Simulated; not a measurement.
# FeGd3C4, PBE: a self-consistent calculation at fixed positions

Program: an electronic-structure code (development build), plane waves with its own PAW datasets. The cell is a known structure type with other elements put in, then strained and with its atoms displaced. It was generated, and needn't be a real material.

## Input

Lengths are in Å, energies in eV and positions fractional. Keys for the starting density, mixing and convergence are left out.

```yaml
crystal:
  lattice:
    - [7.2e-05, 4.775778, -0.003563]
    - [3.659301, 5.5e-05, -0.009643]
    - [1.846998, 2.392835, -6.566722]
  atoms:
    - { symbol: Fe, position: [0.95224, 0.419797, 0.029785] }
    - { symbol: Gd, position: [0.510495, 0.031364, 0.008214] }
    - { symbol: Gd, position: [0.824401, 0.764185, 0.376842] }
    - { symbol: Gd, position: [0.21076, 0.159068, 0.629572] }
    - { symbol: C, position: [0.464983, 0.633883, 0.749616] }
    - { symbol: C, position: [0.777942, 0.675741, 0.766766] }
    - { symbol: C, position: [0.537335, 0.408168, 0.256057] }
    - { symbol: C, position: [0.225862, 0.357495, 0.224972] }
kpoints:
  mp_grid: { grid: [4, 5, 3], shift: [0.0, 0.0, 0.5] }
magnetization:
  spin_polarized: false
scf:
  occupations: { method: fermi_dirac }
  lower_state_search: "off"
hamiltonian:
  pseudopotentials: { kind: paw }
  xc: pbe
basis:
  ecutwfc: 420
```

## Result

- Free energy: -33459.8080 eV per cell, -4182.4760 eV per atom (its zero depends on the PAW datasets)
- Energy extrapolated to zero smearing: -33458.7487 eV per cell
- Valence electrons: 86
- k-points at the start of the run: 31
- Spin: not polarised

Electrons near each atom are the smooth valence density's integral over a sphere (radii in Å: Fe 1.40, Gd 1.40, C 1.06). The spheres may overlap, only waves up to 11 Å⁻¹ are summed, and the values aren't ionic charges.

| Atom | Electrons |
|---|---|
| Fe 1 | 15.78 |
| Gd 2 | 16.18 |
| Gd 3 | 16.01 |
| Gd 4 | 15.99 |
| C 5 | 3.83 |
| C 6 | 3.83 |
| C 7 | 3.85 |
| C 8 | 3.83 |

Long-wave Fourier components of the smooth valence density, as its integral over the cell times exp(-iG·r), in electrons:

| h k l | d, Å | Re | Im |
|---|---|---|---|
| 0 0 1 | 6.560 | 9.06 | -3.10 |
| 1 0 1 | 4.490 | 6.97 | 1.52 |
| 1 0 0 | 4.486 | 3.69 | 3.91 |
| 0 1 1 | 3.530 | 1.82 | -3.57 |
| 0 1 0 | 3.520 | 1.33 | -5.60 |
| 0 0 2 | 3.280 | 11.9 | -5.67 |
| 1 0 2 | 3.228 | -17.3 | 3.89 |
| 1 0 -1 | 3.223 | -17.0 | 7.43 |
| 1 1 1 | 2.905 | 4.49 | -1.46 |
| 1 -1 0 | 2.905 | 4.22 | -5.49 |
| 0 1 2 | 2.814 | -15.2 | -8.86 |
| 0 1 -1 | 2.799 | -9.58 | -13.9 |
| 1 1 2 | 2.661 | -29.7 | -1.69 |
| 1 -1 -1 | 2.659 | -31.2 | 2.93 |

This state isn't known to be the ground state.
